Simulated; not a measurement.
# Co6Cl2Ni2Sr4, a composed functional: a self-consistent calculation at fixed positions

Program: an electronic-structure code (development build), plane waves with its own PAW datasets. The cell is disordered. It was generated, and needn't be a real material.

## Input

Lengths are in Å, energies in eV and positions fractional. Keys for the starting density, mixing and convergence are left out.

```yaml
crystal:
  lattice:
    - [5.328112, 0.301206, -0.027127]
    - [-0.814267, 6.338306, -0.025373]
    - [0.834156, 0.511375, 7.029526]
  atoms:
    - { symbol: Co, position: [0.947027, 0.328992, 0.004992] }
    - { symbol: Co, position: [0.431876, 0.899065, 0.006187] }
    - { symbol: Co, position: [0.016875, 0.665731, 0.84424] }
    - { symbol: Co, position: [0.411534, 0.030166, 0.31056] }
    - { symbol: Cl, position: [0.293614, 0.627508, 0.568683] }
    - { symbol: Cl, position: [0.272065, 0.647002, 0.255865] }
    - { symbol: Ni, position: [0.587676, 0.360599, 0.377946] }
    - { symbol: Ni, position: [0.931255, 0.562236, 0.460516] }
    - { symbol: Sr, position: [0.5914, 0.429844, 0.773357] }
    - { symbol: Sr, position: [0.167468, 0.080515, 0.736778] }
    - { symbol: Co, position: [0.333186, 0.338598, 0.132462] }
    - { symbol: Co, position: [0.024577, 0.218895, 0.390183] }
    - { symbol: Sr, position: [0.900599, 0.914004, 0.145545] }
    - { symbol: Sr, position: [0.678796, 0.893416, 0.593924] }
kpoints:
  mp_grid: { grid: [4, 3, 3], shift: [0.0, 0.0, 0.0] }
magnetization:
  spin_polarized: false
scf:
  occupations: { method: tetrahedron }
  lower_state_search: "off"
hamiltonian:
  pseudopotentials: { kind: paw }
  xc: { exchange: r2scan, correlation: pbe }
basis:
  ecutwfc: 500
```

## Result

- Free energy: -58845.8827 eV per cell, -4203.2773 eV per atom (its zero depends on the PAW datasets)
- Valence electrons: 192
- k-points at the start of the run: 19
- Spin: not polarised

Electrons near each atom are the smooth valence density's integral over a sphere (radii in Å: Co 1.39, Cl 1.28, Ni 1.38, Sr 1.40). The spheres may overlap, only waves up to 11 Å⁻¹ are summed, and the values aren't ionic charges.

| Atom | Electrons |
|---|---|
| Co 1 | 16.52 |
| Co 2 | 16.55 |
| Co 3 | 16.59 |
| Co 4 | 16.73 |
| Cl 5 | 6.61 |
| Cl 6 | 6.58 |
| Ni 7 | 17.65 |
| Ni 8 | 18.03 |
| Sr 9 | 8.33 |
| Sr 10 | 8.32 |
| Co 11 | 16.78 |
| Co 12 | 16.66 |
| Sr 13 | 8.30 |
| Sr 14 | 8.36 |

Long-wave Fourier components of the smooth valence density, as its integral over the cell times exp(-iG·r), in electrons:

| h k l | d, Å | Re | Im |
|---|---|---|---|
| 0 0 1 | 7.036 | -2.37 | -29.6 |
| 0 1 0 | 6.362 | -13.5 | -18.5 |
| 1 0 0 | 5.284 | 9.22 | -13.3 |
| 0 1 1 | 4.870 | -19.4 | -1.25 |
| 0 1 -1 | 4.581 | 40.2 | 10.3 |
| 1 0 1 | 4.494 | -11.7 | 2.18 |
| 1 -1 0 | 4.230 | -22.1 | -15.8 |
| 1 0 -1 | 4.000 | 8.83 | -32.7 |
| 1 1 0 | 3.918 | -24.1 | -10.3 |
| 1 -1 1 | 3.718 | -2.92 | 10.0 |
| 1 1 1 | 3.624 | -7.34 | 3.59 |
| 1 -1 -1 | 3.539 | -9.00 | 15.2 |
| 0 0 2 | 3.518 | 15.6 | 29.0 |
| 1 1 -1 | 3.252 | -2.43 | -5.62 |

This state isn't known to be the ground state.
